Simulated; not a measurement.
# Cs4F8O2Te2, a composed functional: a self-consistent calculation at fixed positions

Program: an electronic-structure code (development build), plane waves with its own PAW datasets. The cell is a known structure type with other elements put in, at an estimated volume, with no exact symmetry. It was generated, and needn't be a real material.

## Input

Lengths are in Å, energies in eV and positions fractional. Keys for the starting density, mixing and convergence are left out.

```yaml
crystal:
  lattice:
    - [6.63779859, 0.03806023, 0.0010242]
    - [3.27728467, -7.17222134, 0.10011412]
    - [-0.00109771, 0.097571, -7.06475903]
  atoms:
    - { symbol: Cs, position: [0.566722, 0.870812, 0.746407] }
    - { symbol: Cs, position: [0.435913, 0.124794, 0.254705] }
    - { symbol: F, position: [0.113247, 0.214808, 0.955216] }
    - { symbol: F, position: [0.892414, 0.782279, 0.450047] }
    - { symbol: F, position: [0.327557, 0.794998, 0.053523] }
    - { symbol: F, position: [0.66904, 0.212334, 0.541172] }
    - { symbol: F, position: [0.896675, 0.783752, 0.054955] }
    - { symbol: F, position: [0.115702, 0.209838, 0.550752] }
    - { symbol: F, position: [0.663021, 0.219326, 0.947703] }
    - { symbol: F, position: [0.329109, 0.788884, 0.452232] }
    - { symbol: Cs, position: [0.246649, 0.512198, 0.753236] }
    - { symbol: Cs, position: [0.761311, 0.484046, 0.248217] }
    - { symbol: O, position: [0.774588, 0.449641, 0.74394] }
    - { symbol: O, position: [0.226372, 0.545421, 0.245285] }
    - { symbol: Te, position: [0.891792, 0.216914, 0.748195] }
    - { symbol: Te, position: [0.116128, 0.783905, 0.251525] }
kpoints:
  mp_grid: { grid: [3, 3, 3], shift: [0.5, 0.5, 0.0] }
magnetization:
  spin_polarized: false
scf:
  occupations: { method: fermi_dirac }
  lower_state_search: "off"
hamiltonian:
  pseudopotentials: { kind: paw }
  xc: { exchange: r2scan, correlation: pbesol }
basis:
  ecutwfc: 500
```

## Result

- Free energy: -44433.2553 eV per cell, -2777.0785 eV per atom (its zero depends on the PAW datasets)
- Energy extrapolated to zero smearing: -44433.2553 eV per cell
- Valence electrons: 136
- k-points at the start of the run: 14
- Spin: not polarised

Electrons near each atom are the smooth valence density's integral over a sphere (radii in Å: Cs 1.40, F 0.96, O 0.95, Te 1.40). The spheres may overlap, only waves up to 11 Å⁻¹ are summed, and the values aren't ionic charges.

| Atom | Electrons |
|---|---|
| Cs 1 | 6.71 |
| Cs 2 | 6.71 |
| F 3 | 6.76 |
| F 4 | 6.77 |
| F 5 | 6.78 |
| F 6 | 6.76 |
| F 7 | 6.78 |
| F 8 | 6.78 |
| F 9 | 6.76 |
| F 10 | 6.78 |
| Cs 11 | 6.70 |
| Cs 12 | 6.70 |
| O 13 | 5.93 |
| O 14 | 5.88 |
| Te 15 | 14.96 |
| Te 16 | 14.96 |

Long-wave Fourier components of the smooth valence density, as its integral over the cell times exp(-iG·r), in electrons:

| h k l | d, Å | Re | Im |
|---|---|---|---|
| 0 1 0 | 7.189 | 2.92 | -0.30 |
| 0 0 1 | 7.063 | -0.70 | -0.74 |
| 1 0 0 | 6.053 | 18.2 | -1.23 |
| 1 1 0 | 6.000 | 18.8 | -0.54 |
| 0 1 -1 | 5.109 | -34.6 | 0.26 |
| 0 1 1 | 4.970 | 33.1 | -0.48 |
| 1 0 1 | 4.622 | -21.5 | -1.01 |
| 1 1 -1 | 4.600 | -20.7 | 0.45 |
| 1 0 -1 | 4.571 | 21.8 | -0.53 |
| 1 1 1 | 4.546 | 20.5 | 0.01 |
| 1 -1 0 | 3.907 | -23.4 | -1.43 |
| 1 2 0 | 3.865 | -21.5 | -0.61 |
| 0 2 0 | 3.594 | -45.2 | 0.94 |
| 0 0 2 | 3.531 | -7.89 | -0.89 |

This state isn't known to be the ground state.
